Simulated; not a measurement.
# MgCl2O2H4, revPBE: a self-consistent calculation at fixed positions

Program: an electronic-structure code (development build), plane waves with its own PAW datasets. The cell comes from a database entry, at a slightly scaled volume.

## Input

Lengths are in Å, energies in eV and positions fractional. Keys for the starting density, mixing and convergence are left out.

```yaml
crystal:
  lattice:
    - [3.700921, 4.28243, 0.0]
    - [3.700921, -4.28243, 0.0]
    - [0.569268, 0.0, -3.610534]
  atoms:
    - { symbol: Mg, position: [0.0, 0.0, 0.0] }
    - { symbol: Cl, position: [0.2441, 0.2441, 0.4297] }
    - { symbol: Cl, position: [0.7559, 0.7559, 0.5703] }
    - { symbol: O, position: [0.2363, 0.7637, 0.0] }
    - { symbol: O, position: [0.7637, 0.2363, 0.0] }
    - { symbol: H, position: [0.390414, 0.770499, 0.852232] }
    - { symbol: H, position: [0.229501, 0.609586, 0.147768] }
    - { symbol: H, position: [0.609586, 0.229501, 0.147768] }
    - { symbol: H, position: [0.770499, 0.390414, 0.852232] }
kpoints:
  mp_grid: { grid: [3, 3, 5], shift: [0.0, 0.0, 0.5] }
magnetization:
  spin_polarized: false
scf:
  occupations: { method: fermi_dirac }
  lower_state_search: "off"
hamiltonian:
  pseudopotentials: { kind: paw }
  xc: revpbe
basis:
  ecutwfc: 420
```

## Result

- Free energy: -5298.4291 eV per cell, -588.7143 eV per atom (its zero depends on the PAW datasets)
- Energy extrapolated to zero smearing: -5298.4291 eV per cell
- Valence electrons: 40
- k-points at the start of the run: 16
- Spin: not polarised

Electrons near each atom are the smooth valence density's integral over a sphere (radii in Å: Mg 1.40, Cl 1.28, O 0.95, H 0.66). The spheres may overlap, only waves up to 11 Å⁻¹ are summed, and the values aren't ionic charges.

| Atom | Electrons |
|---|---|
| Mg 1 | 9.19 |
| Cl 2 | 6.28 |
| Cl 3 | 6.28 |
| O 4 | 6.04 |
| O 5 | 6.04 |
| H 6 | 1.04 |
| H 7 | 1.04 |
| H 8 | 1.04 |
| H 9 | 1.04 |

Long-wave Fourier components of the smooth valence density, as its integral over the cell times exp(-iG·r), in electrons:

| h k l | d, Å | Re | Im |
|---|---|---|---|
| 0 1 0 | 5.561 | 9.05 | 0.00 |
| 1 0 0 | 5.561 | 9.05 | 0.00 |
| 1 -1 0 | 4.282 | 5.76 | 0.00 |
| 1 1 0 | 3.656 | 9.95 | 0.00 |
| 0 0 1 | 3.611 | 10.9 | 0.00 |
| 0 1 1 | 3.207 | 3.75 | 0.00 |
| 1 0 1 | 3.207 | 3.75 | 0.00 |
| 0 1 -1 | 2.877 | 10.2 | 0.00 |
| 1 0 -1 | 2.877 | 10.2 | 0.00 |
| 1 1 1 | 2.796 | 22.7 | 0.00 |
| 0 2 0 | 2.780 | -8.73 | 0.00 |
| 2 0 0 | 2.780 | -8.73 | 0.00 |
| 1 -1 1 | 2.760 | -8.12 | 0.00 |
| 1 -1 -1 | 2.760 | -8.12 | 0.00 |

This state isn't known to be the ground state.
